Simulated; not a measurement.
# KCd4P3, HSE06: a self-consistent calculation at fixed positions

Program: an electronic-structure code (development build), plane waves with its own PAW datasets. The cell matches entry 4326069 of the Crystallography Open Database, at 1.000 times its volume per atom.

## Input

Lengths are in Å, energies in eV and positions fractional. Keys for the starting density, mixing and convergence are left out.

```yaml
crystal:
  lattice:
    - [4.353029, 0.0, 0.0]
    - [-2.176515, 3.769839, 0.0]
    - [-2.176515, 1.256613, 11.792665]
  atoms:
    - { symbol: K, position: [0.5, 0.5, 0.5] }
    - { symbol: Cd, position: [0.09027, 0.90973, 0.27081] }
    - { symbol: Cd, position: [0.90973, 0.09027, 0.72919] }
    - { symbol: Cd, position: [0.30177, 0.69823, 0.90531] }
    - { symbol: Cd, position: [0.69823, 0.30177, 0.09469] }
    - { symbol: P, position: [0.22904, 0.77096, 0.68712] }
    - { symbol: P, position: [0.77096, 0.22904, 0.31288] }
    - { symbol: P, position: [0.0, 0.0, 0.0] }
kpoints:
  mp_grid: { grid: [3, 3, 1], shift: [0, 0, 0] }
magnetization:
  spin_polarized: false
scf:
  occupations: { method: fermi_dirac }
hamiltonian:
  pseudopotentials: { kind: paw }
  xc: hse06
basis:
  ecutwfc: 420
```

## Result

The hybrid ran on the mesh above. Its free energy and density were then corrected to a 5×5×2 mesh, by adding the change that a PBE run showed between the two meshes.

- Free energy: -36841.6348 eV per cell, -4605.2044 eV per atom (its zero depends on the PAW datasets)
- Valence electrons: 104
- k-points at the start of the run: 4
- Spin: not polarised

Electrons near each atom are the smooth valence density's integral over a sphere (radii in Å: K 1.40, Cd 1.40, P 1.39). The spheres may overlap, only waves up to 11 Å⁻¹ are summed, and the values aren't ionic charges.

| Atom | Electrons |
|---|---|
| K 1 | 7.85 |
| Cd 2 | 18.80 |
| Cd 3 | 18.80 |
| Cd 4 | 18.71 |
| Cd 5 | 18.71 |
| P 6 | 4.56 |
| P 7 | 4.56 |
| P 8 | 4.46 |

Long-wave Fourier components of the smooth valence density, as its integral over the cell times exp(-iG·r), in electrons:

| h k l | d, Å | Re | Im |
|---|---|---|---|
| 0 0 1 | 11.793 | 19.6 | 0.00 |
| 0 0 2 | 5.896 | -15.5 | 0.00 |
| 0 0 3 | 3.931 | 7.41 | 0.00 |
| 0 1 0 | 3.749 | 13.4 | 0.00 |
| 1 -1 -1 | 3.749 | 13.4 | 0.00 |
| 1 0 0 | 3.749 | 13.4 | 0.00 |
| 1 -1 0 | 3.687 | -7.83 | 0.00 |
| 0 1 1 | 3.687 | -7.82 | 0.00 |
| 1 0 -1 | 3.687 | -7.82 | 0.00 |
| 1 -1 -2 | 3.468 | 1.24 | 0.00 |
| 0 1 -1 | 3.468 | 1.24 | 0.00 |
| 1 0 1 | 3.468 | 1.24 | 0.00 |
| 1 -1 1 | 3.327 | -56.5 | 0.00 |
| 0 1 2 | 3.327 | -56.5 | 0.00 |

This state isn't known to be the ground state.
